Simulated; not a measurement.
# F2La2Te2, PBE: a self-consistent calculation at fixed positions

Program: an electronic-structure code (development build), plane waves with its own PAW datasets. The cell is a known structure type with other elements put in, then strained and with its atoms displaced. It was generated, and needn't be a real material.

## Input

Lengths are in Å, energies in eV and positions fractional. Keys for the starting density, mixing and convergence are left out.

```yaml
crystal:
  lattice:
    - [4.218048, 0.034253, -0.046859]
    - [0.034253, 4.164653, 0.015649]
    - [-0.080843, 0.026999, 7.047044]
  atoms:
    - { symbol: F, position: [0.77964, 0.263295, 0.999956] }
    - { symbol: F, position: [0.24595, 0.731748, 0.019085] }
    - { symbol: La, position: [0.231234, 0.251887, 0.241334] }
    - { symbol: La, position: [0.749599, 0.731041, 0.769517] }
    - { symbol: Te, position: [0.275889, 0.285784, 0.6533] }
    - { symbol: Te, position: [0.757888, 0.750254, 0.34214] }
kpoints:
  mp_grid: { grid: [4, 4, 3], shift: [0.5, 0.0, 0.5] }
magnetization:
  spin_polarized: false
scf:
  occupations: { method: fermi_dirac }
  lower_state_search: "off"
hamiltonian:
  pseudopotentials: { kind: paw }
  xc: pbe
basis:
  ecutwfc: 420
```

## Result

- Free energy: -28085.5095 eV per cell, -4680.9183 eV per atom (its zero depends on the PAW datasets)
- Energy extrapolated to zero smearing: -28085.5083 eV per cell
- Valence electrons: 68
- k-points at the start of the run: 24
- Spin: not polarised

Electrons near each atom are the smooth valence density's integral over a sphere (radii in Å: F 0.96, La 1.40, Te 1.40). The spheres may overlap, only waves up to 11 Å⁻¹ are summed, and the values aren't ionic charges.

| Atom | Electrons |
|---|---|
| F 1 | 6.70 |
| F 2 | 6.69 |
| La 3 | 8.30 |
| La 4 | 8.27 |
| Te 5 | 14.46 |
| Te 6 | 14.44 |

Long-wave Fourier components of the smooth valence density, as its integral over the cell times exp(-iG·r), in electrons:

| h k l | d, Å | Re | Im |
|---|---|---|---|
| 0 0 1 | 7.046 | -1.15 | -1.10 |
| 1 0 0 | 4.217 | 0.69 | 0.07 |
| 0 1 0 | 4.164 | -4.71 | 0.23 |
| 1 0 -1 | 3.655 | -4.82 | 3.09 |
| 0 1 1 | 3.597 | 8.30 | -2.12 |
| 1 0 1 | 3.583 | 8.86 | -2.10 |
| 0 1 -1 | 3.572 | -8.06 | 2.88 |
| 0 0 2 | 3.523 | -6.51 | -0.94 |
| 1 1 0 | 2.988 | -15.4 | 2.46 |
| 1 -1 0 | 2.939 | 15.4 | 1.23 |
| 1 1 -1 | 2.761 | 21.3 | -2.98 |
| 1 1 1 | 2.740 | 16.7 | -2.79 |
| 1 0 -2 | 2.734 | 19.4 | -2.02 |
| 1 -1 -1 | 2.733 | -19.5 | 0.43 |

This state isn't known to be the ground state.
